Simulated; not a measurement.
# SiRh, LDA: a self-consistent calculation at fixed positions

Program: an electronic-structure code (development build), plane waves with its own PAW datasets. The cell is a known structure type with other elements put in, then strained and with its atoms displaced. It was generated, and needn't be a real material.

## Input

Lengths are in Å, energies in eV and positions fractional. Keys for the starting density, mixing and convergence are left out.

```yaml
crystal:
  lattice:
    - [2.966256, 0.022113, -0.022769]
    - [0.022113, 2.951591, -0.00712]
    - [-0.022769, -0.00712, 2.929831]
  atoms:
    - { symbol: Si, position: [0.983899, 0.023368, 0.00292] }
    - { symbol: Rh, position: [0.403409, 0.453236, 0.543577] }
kpoints:
  mp_grid: { grid: [6, 6, 6], shift: [0.0, 0.5, 0.5] }
magnetization:
  spin_polarized: false
scf:
  occupations: { method: gaussian, width: 0.0141 }
  lower_state_search: "off"
hamiltonian:
  pseudopotentials: { kind: paw }
  xc: lda
basis:
  ecutwfc: 420
```

## Result

- Free energy: -6888.3252 eV per cell, -3444.1626 eV per atom (its zero depends on the PAW datasets)
- Energy extrapolated to zero smearing: -6888.3252 eV per cell
- Valence electrons: 21
- k-points at the start of the run: 108
- Spin: not polarised

Electrons near each atom are the smooth valence density's integral over a sphere (radii in Å: Si 1.40, Rh 1.40). The spheres may overlap, only waves up to 11 Å⁻¹ are summed, and the values aren't ionic charges.

| Atom | Electrons |
|---|---|
| Si 1 | 3.90 |
| Rh 2 | 16.76 |

Long-wave Fourier components of the smooth valence density, as its integral over the cell times exp(-iG·r), in electrons:

| h k l | d, Å | Re | Im |
|---|---|---|---|
| 1 0 0 | 2.966 | -7.69 | -6.03 |
| 0 1 0 | 2.951 | -9.15 | -3.28 |
| 0 0 1 | 2.929 | -9.15 | 2.87 |
| 1 1 0 | 2.108 | 4.55 | 5.61 |
| 1 0 -1 | 2.100 | 4.64 | 5.52 |
| 0 1 -1 | 2.084 | 6.04 | 3.78 |
| 1 -1 0 | 2.077 | 6.77 | 2.19 |
| 0 1 1 | 2.074 | 7.10 | 0.12 |
| 1 0 1 | 2.068 | 6.68 | 2.29 |
| 1 1 -1 | 1.723 | -2.11 | -4.72 |
| 1 -1 -1 | 1.700 | -4.29 | -2.80 |
| 1 1 1 | 1.700 | -4.18 | -2.91 |
| 1 -1 1 | 1.688 | -5.06 | -0.23 |
| 2 0 0 | 1.483 | 1.10 | 3.34 |

This state isn't known to be the ground state.
